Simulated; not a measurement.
# Ni2TmSi2, r2SCAN +U: a self-consistent calculation at fixed positions

Program: an electronic-structure code (development build), plane waves with its own PAW datasets. The cell is a crystal's, with a point defect. It was generated, and needn't be a real material.

## Input

Lengths are in Å, energies in eV and positions fractional. Keys for the starting density, mixing and convergence are left out.

```yaml
crystal:
  lattice:
    - [-0.00046, 3.864542, 3.6e-05]
    - [3.865731, -0.00046, 9.0e-06]
    - [1.932624, 1.931997, -4.675967]
  atoms:
    - { symbol: Ni, position: [0.749866, 0.261339, 0.495775] }
    - { symbol: Ni, position: [0.253466, 0.750406, 0.499647] }
    - { symbol: Tm, position: [0.015799, 0.006765, 0.992326] }
    - { symbol: Si, position: [0.397332, 0.399208, 0.21988] }
    - { symbol: Si, position: [0.612565, 0.614353, 0.77432] }
kpoints:
  mp_grid: { grid: [5, 5, 4], shift: [0.0, 0.0, 0.5] }
magnetization:
  spin_polarized: false
scf:
  occupations: { method: fermi_dirac }
hamiltonian:
  pseudopotentials: { kind: paw }
  xc: r2scan
  hubbard:
    projectors: all-electron-ortho-atomic
    sites:
      - { species: Ni, l: d, u_eff: 6.5 }
      - { species: Tm, l: f, u_eff: 2.45 }
basis:
  ecutwfc: 500
```

## Result

- Free energy: -25887.1492 eV per cell, -5177.4298 eV per atom (its zero depends on the PAW datasets)
- Energy extrapolated to zero smearing: -25887.0683 eV per cell
- Valence electrons: 67
- k-points at the start of the run: 50
- Spin: not polarised

Electrons near each atom are the smooth valence density's integral over a sphere (radii in Å: Ni 1.38, Tm 1.40, Si 1.40). The spheres may overlap, only waves up to 11 Å⁻¹ are summed, and the values aren't ionic charges.

| Atom | Electrons |
|---|---|
| Ni 1 | 18.19 |
| Ni 2 | 18.18 |
| Tm 3 | 21.02 |
| Si 4 | 3.93 |
| Si 5 | 3.95 |

Eigenvalues of the Hubbard occupation matrices (for one spin):

- Ni 1 3d: 0.90 0.90 0.91 0.92 0.92
- Ni 2 3d: 0.90 0.90 0.91 0.92 0.92
- Tm 3 4f: 0.28 0.99 0.99 0.99 0.99 1.00 1.00

Long-wave Fourier components of the smooth valence density, as the integral over the cell of the density times exp(-iG·r), in electrons:

| h k l | d, Å | Re | Im |
|---|---|---|---|
| 0 0 1 | 4.676 | -12.0 | 0.48 |
| 0 1 0 | 3.573 | 13.6 | -0.58 |
| 0 1 1 | 3.572 | 15.4 | 0.15 |
| 1 0 0 | 3.572 | 14.2 | -1.63 |
| 1 0 1 | 3.572 | 15.4 | -0.85 |
| 1 -1 0 | 2.733 | -9.77 | -1.52 |
| 1 1 1 | 2.733 | -9.84 | -0.61 |
| 0 1 -1 | 2.427 | 15.1 | -1.32 |
| 0 1 2 | 2.427 | 13.8 | 0.73 |
| 1 0 -1 | 2.426 | 13.8 | -2.03 |
| 1 0 2 | 2.426 | 13.2 | -0.06 |
| 1 -1 -1 | 2.360 | 37.4 | -1.11 |
| 1 -1 1 | 2.360 | 37.4 | 0.87 |
| 1 1 0 | 2.359 | 37.4 | -3.03 |

This state isn't known to be the ground state. Spin polarisation was switched off, and a magnetic state may lie much lower.
